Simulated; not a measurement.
# CsBeH3, r2SCAN: a self-consistent calculation at fixed positions

Program: an electronic-structure code (development build), plane waves with its own PAW datasets. The cell is a known structure type with other elements put in, at an estimated volume. It was generated, and needn't be a real material.

## Input

Lengths are in Å, energies in eV and positions fractional. Keys for the starting density, mixing and convergence are left out.

```yaml
crystal:
  lattice:
    - [3.674838, 0.0, 0.0]
    - [0.0, 3.674838, 0.0]
    - [0.0, 0.0, 3.674838]
  atoms:
    - { symbol: Cs, position: [0.5, 0.5, 0.5] }
    - { symbol: Be, position: [0.0, 0.0, 0.0] }
    - { symbol: H, position: [0.0, 0.0, 0.5] }
    - { symbol: H, position: [0.5, 0.0, 0.0] }
    - { symbol: H, position: [0.0, 0.5, 0.0] }
kpoints:
  mp_grid: { grid: [5, 5, 5], shift: [0.0, 0.0, 0.0] }
magnetization:
  spin_polarized: false
scf:
  occupations: { method: fermi_dirac }
  lower_state_search: "off"
hamiltonian:
  pseudopotentials: { kind: paw }
  xc: r2scan
basis:
  ecutwfc: 500
```

## Result

- Free energy: -5825.6045 eV per cell, -1165.1209 eV per atom (its zero depends on the PAW datasets)
- Energy extrapolated to zero smearing: -5825.6045 eV per cell
- Valence electrons: 14
- k-points at the start of the run: 10
- Spin: not polarised

Electrons near each atom are the smooth valence density's integral over a sphere (radii in Å: Cs 1.40, Be 1.31, H 0.66). The spheres may overlap, only waves up to 11 Å⁻¹ are summed, and the values aren't ionic charges.

| Atom | Electrons |
|---|---|
| Cs 1 | 6.89 |
| Be 2 | 1.62 |
| H 3 | 0.68 |
| H 4 | 0.68 |
| H 5 | 0.68 |

Long-wave Fourier components of the smooth valence density, as its integral over the cell times exp(-iG·r), in electrons:

| h k l | d, Å | Re | Im |
|---|---|---|---|
| 0 0 1 | 3.675 | -2.67 | 0.00 |
| 0 1 0 | 3.675 | -2.67 | 0.00 |
| 1 0 0 | 3.675 | -2.67 | 0.00 |
| 0 1 1 | 2.599 | 1.66 | 0.00 |
| 0 1 -1 | 2.599 | 1.66 | 0.00 |
| 1 0 1 | 2.599 | 1.66 | 0.00 |
| 1 0 -1 | 2.599 | 1.66 | 0.00 |
| 1 1 0 | 2.599 | 1.66 | 0.00 |
| 1 -1 0 | 2.599 | 1.66 | 0.00 |
| 1 1 1 | 2.122 | -2.48 | 0.00 |
| 1 1 -1 | 2.122 | -2.48 | 0.00 |
| 1 -1 1 | 2.122 | -2.48 | 0.00 |
| 1 -1 -1 | 2.122 | -2.48 | 0.00 |
| 0 0 2 | 1.837 | 1.48 | 0.00 |

This state isn't known to be the ground state.
